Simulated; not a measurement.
# TlS2Ni, a composed functional: a self-consistent calculation at fixed positions

Program: an electronic-structure code (development build), plane waves with its own PAW datasets. The cell is a known structure type with other elements put in, at an estimated volume. It was generated, and needn't be a real material.

## Input

Lengths are in Å, energies in eV and positions fractional. Keys for the starting density, mixing and convergence are left out.

```yaml
crystal:
  lattice:
    - [3.474684, 0.0, 0.0]
    - [-1.737342, 3.009167, 0.0]
    - [-1.737342, 1.003052, 7.17591]
  atoms:
    - { symbol: Tl, position: [0.1667, 0.8333, 0.5001] }
    - { symbol: S, position: [0.39, 0.61, 0.17] }
    - { symbol: Ni, position: [0.0, 0.0, 0.0], spin: 2.0 }
    - { symbol: S, position: [0.61, 0.39, 0.83] }
kpoints:
  mp_grid: { grid: [6, 6, 3], shift: [0, 0, 0] }
magnetization:
  spin_polarized: true
scf:
  occupations: { method: cold, width: 0.1017 }
hamiltonian:
  pseudopotentials: { kind: paw }
  xc:
    exchange: pbe
    correlation: pbe
    exx: { coeff: 0.322, omega: 0.191 }
basis:
  ecutwfc: 420
```

## Result

- Free energy: -19092.8555 eV per cell, -4773.2139 eV per atom (its zero depends on the PAW datasets)
- Energy extrapolated to zero smearing: -19092.8557 eV per cell
- Valence electrons: 43
- k-points at the start of the run: 34
- Spin: collinear
- Total spin moment of the cell: about 1.1 μB

Electrons near each atom are the smooth valence density's integral over a sphere (radii in Å: Tl 1.40, S 1.32, Ni 1.38). The spheres may overlap, only waves up to 11 Å⁻¹ are summed, and the values aren't ionic charges. The spin moments are the program's own, from other spheres that don't overlap.

| Atom | Electrons | Spin moment, μB |
|---|---|---|
| Tl 1 | 11.20 | 0.01 |
| S 2 | 5.36 | -0.14 |
| Ni 3 | 17.73 | 1.35 |
| S 4 | 5.36 | -0.15 |

Long-wave Fourier components of the smooth valence density, as its integral over the cell times exp(-iG·r), in electrons:

| h k l | d, Å | Re | Im |
|---|---|---|---|
| 0 0 1 | 7.176 | 10.6 | 0.01 |
| 0 0 2 | 3.588 | 19.0 | -0.02 |
| 0 1 0 | 2.980 | 12.9 | 5.96 |
| 1 -1 -1 | 2.980 | 12.9 | 5.96 |
| 1 0 0 | 2.980 | 12.9 | -5.96 |
| 0 1 1 | 2.898 | 10.9 | -5.80 |
| 1 -1 0 | 2.898 | 10.9 | -5.80 |
| 1 0 -1 | 2.898 | 10.9 | 5.80 |
| 0 1 -1 | 2.627 | 5.95 | -5.16 |
| 1 0 1 | 2.627 | 5.95 | 5.16 |
| 1 -1 -2 | 2.627 | 5.95 | -5.16 |
| 0 1 2 | 2.466 | 18.1 | 4.74 |
| 1 0 -2 | 2.466 | 18.1 | -4.74 |
| 1 -1 1 | 2.466 | 18.1 | 4.74 |

This state isn't known to be the ground state.
